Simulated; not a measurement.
# Pb2Pt4O8, r2SCAN: a self-consistent calculation at fixed positions

Program: an electronic-structure code (development build), plane waves with its own PAW datasets. The cell is strained, with displaced atoms. It was generated, and needn't be a real material.

## Input

Lengths are in Å, energies in eV and positions fractional. Keys for the starting density, mixing and convergence are left out.

```yaml
crystal:
  lattice:
    - [6.138861, -0.00653, -0.000297]
    - [-2.852886, 6.073273, 0.001484]
    - [-1.794091, -1.621723, 5.051867]
  atoms:
    - { symbol: Pb, position: [0.767664, 0.856088, 0.136614] }
    - { symbol: Pb, position: [0.229943, 0.129207, 0.850236] }
    - { symbol: Pt, position: [0.028149, 0.526457, 0.467008] }
    - { symbol: Pt, position: [0.507746, 0.998657, 0.495609] }
    - { symbol: Pt, position: [0.940625, 0.477204, 0.948837] }
    - { symbol: Pt, position: [0.503013, 0.489354, 0.543359] }
    - { symbol: O, position: [0.630287, 0.307997, 0.369379] }
    - { symbol: O, position: [0.415193, 0.710024, 0.690751] }
    - { symbol: O, position: [0.355691, 0.506242, 0.121875] }
    - { symbol: O, position: [0.672586, 0.487656, 0.883394] }
    - { symbol: O, position: [0.169342, 0.870988, 0.176207] }
    - { symbol: O, position: [0.808285, 0.158809, 0.86728] }
    - { symbol: O, position: [0.152046, 0.287604, 0.478637] }
    - { symbol: O, position: [0.854013, 0.707611, 0.512036] }
kpoints:
  mp_grid: { grid: [4, 3, 4], shift: [0.0, 0.5, 0.5] }
magnetization:
  spin_polarized: false
scf:
  occupations: { method: cold, width: 0.0162 }
  lower_state_search: "off"
hamiltonian:
  pseudopotentials: { kind: paw }
  xc: r2scan
basis:
  ecutwfc: 500
```

## Result

- Free energy: -78521.6745 eV per cell, -5608.6910 eV per atom (its zero depends on the PAW datasets)
- Energy extrapolated to zero smearing: -78521.6745 eV per cell
- Valence electrons: 148
- k-points at the start of the run: 24
- Spin: not polarised

Electrons near each atom are the smooth valence density's integral over a sphere (radii in Å: Pb 1.40, Pt 1.40, O 0.95). The spheres may overlap, only waves up to 11 Å⁻¹ are summed, and the values aren't ionic charges.

| Atom | Electrons |
|---|---|
| Pb 1 | 11.87 |
| Pb 2 | 11.79 |
| Pt 3 | 17.29 |
| Pt 4 | 16.98 |
| Pt 5 | 18.12 |
| Pt 6 | 17.80 |
| O 7 | 5.66 |
| O 8 | 5.72 |
| O 9 | 5.55 |
| O 10 | 6.21 |
| O 11 | 5.62 |
| O 12 | 5.72 |
| O 13 | 5.76 |
| O 14 | 5.68 |

Long-wave Fourier components of the smooth valence density, as the integral over the cell of the density times exp(-iG·r), in electrons:

| h k l | d, Å | Re | Im |
|---|---|---|---|
| 0 1 0 | 5.779 | -25.7 | -0.51 |
| 1 -1 0 | 5.334 | -8.02 | -5.59 |
| 0 0 1 | 5.052 | -18.4 | 5.27 |
| 1 0 0 | 5.050 | -1.85 | 5.54 |
| 1 0 -1 | 4.675 | 19.8 | 11.1 |
| 0 1 -1 | 4.556 | -3.00 | 3.08 |
| 1 -1 -1 | 3.996 | 6.47 | -2.02 |
| 1 -1 1 | 3.409 | 7.38 | 0.18 |
| 1 1 -1 | 3.357 | -10.7 | -12.4 |
| 0 1 1 | 3.332 | 15.3 | -6.67 |
| 1 -2 0 | 3.316 | 3.58 | 2.25 |
| 1 1 0 | 3.113 | -17.5 | -3.25 |
| 1 0 1 | 3.001 | 20.0 | 2.17 |
| 2 -1 -1 | 2.966 | -27.9 | -5.22 |

This state isn't known to be the ground state.
